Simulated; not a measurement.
# Y4Na4O8, a composed functional: a self-consistent calculation at fixed positions

Program: an electronic-structure code (development build), plane waves with its own PAW datasets. The cell is a slab in vacuum. It was generated, and needn't be a real material.

## Input

Lengths are in Å, energies in eV and positions fractional. Keys for the starting density, mixing and convergence are left out.

```yaml
crystal:
  lattice:
    - [6.093299, 0.0, 0.0]
    - [1.784152, -7.197966, 0.0]
    - [0.0, 0.0, 21.50162506]
  atoms:
    - { symbol: "Y", position: [0.368927, 0.193026, 0.54193607] }
    - { symbol: "Y", position: [0.041973, 0.5624, 0.45821542] }
    - { symbol: Na, position: [0.5028, 0.761165, 0.48108164] }
    - { symbol: Na, position: [0.921715, 0.978091, 0.51688365] }
    - { symbol: "Y", position: [0.221759, 0.656431, 0.60296214] }
    - { symbol: "Y", position: [0.213539, 0.077659, 0.39531896] }
    - { symbol: O, position: [0.690227, 0.111184, 0.60468104] }
    - { symbol: O, position: [0.029123, 0.244463, 0.48516512] }
    - { symbol: O, position: [0.737602, 0.620185, 0.39582779] }
    - { symbol: O, position: [0.391245, 0.452709, 0.51597899] }
    - { symbol: Na, position: [0.624733, 0.333992, 0.42495696] }
    - { symbol: Na, position: [0.773065, 0.39553, 0.57867815] }
    - { symbol: O, position: [0.084585, 0.842743, 0.41616207] }
    - { symbol: O, position: [0.849805, 0.672863, 0.55015615] }
    - { symbol: O, position: [0.305878, 0.89283, 0.56952165] }
    - { symbol: O, position: [0.545253, 0.058018, 0.45346003] }
kpoints:
  mp_grid: { grid: [3, 3, 1], shift: [0.5, 0.5, 0.0] }
magnetization:
  spin_polarized: false
scf:
  occupations: { method: fermi_dirac }
hamiltonian:
  pseudopotentials: { kind: paw }
  xc: { exchange: r2scan, correlation: pbe }
efield:
  axis: 3
  dipole_correction: true
  amplitude: 0.255
basis:
  ecutwfc: 500
```

## Result

- Free energy: -25951.5640 eV per cell, -1621.9727 eV per atom (its zero depends on the PAW datasets)
- Energy extrapolated to zero smearing: -25951.5518 eV per cell
- Valence electrons: 128
- k-points at the start of the run: 5
- Spin: not polarised

Electrons near each atom are the smooth valence density's integral over a sphere (radii in Å: Y 1.40, Na 1.40, O 0.95). The spheres may overlap, only waves up to 11 Å⁻¹ are summed, and the values aren't ionic charges.

| Atom | Electrons |
|---|---|
| Y 1 | 9.06 |
| Y 2 | 8.86 |
| Na 3 | 8.40 |
| Na 4 | 8.39 |
| Y 5 | 8.87 |
| Y 6 | 8.88 |
| O 7 | 5.51 |
| O 8 | 5.65 |
| O 9 | 5.53 |
| O 10 | 5.74 |
| Na 11 | 8.33 |
| Na 12 | 8.35 |
| O 13 | 5.63 |
| O 14 | 5.58 |
| O 15 | 5.66 |
| O 16 | 5.63 |

Long-wave Fourier components of the smooth valence density, as its integral over the cell times exp(-iG·r), in electrons:

| h k l | d, Å | Re | Im |
|---|---|---|---|
| 0 0 1 | 21.502 | -115 | -0.40 |
| 0 0 2 | 10.751 | 81.3 | 0.41 |
| 0 1 0 | 7.198 | 1.54 | 0.00 |
| 0 0 3 | 7.167 | -39.5 | 0.04 |
| 0 1 1 | 6.826 | -1.50 | -1.65 |
| 0 1 -1 | 6.826 | -0.94 | 2.35 |
| 0 1 2 | 5.981 | 0.88 | 1.76 |
| 0 1 -2 | 5.981 | 0.17 | -4.15 |
| 1 0 0 | 5.914 | -0.30 | -2.21 |
| 1 0 1 | 5.702 | 0.23 | 0.04 |
| 1 0 -1 | 5.702 | 0.67 | 3.90 |
| 0 0 4 | 5.375 | 3.40 | -0.76 |
| 1 1 0 | 5.228 | 4.19 | -0.81 |
| 1 0 2 | 5.182 | -0.60 | 1.24 |

This state isn't known to be the ground state.
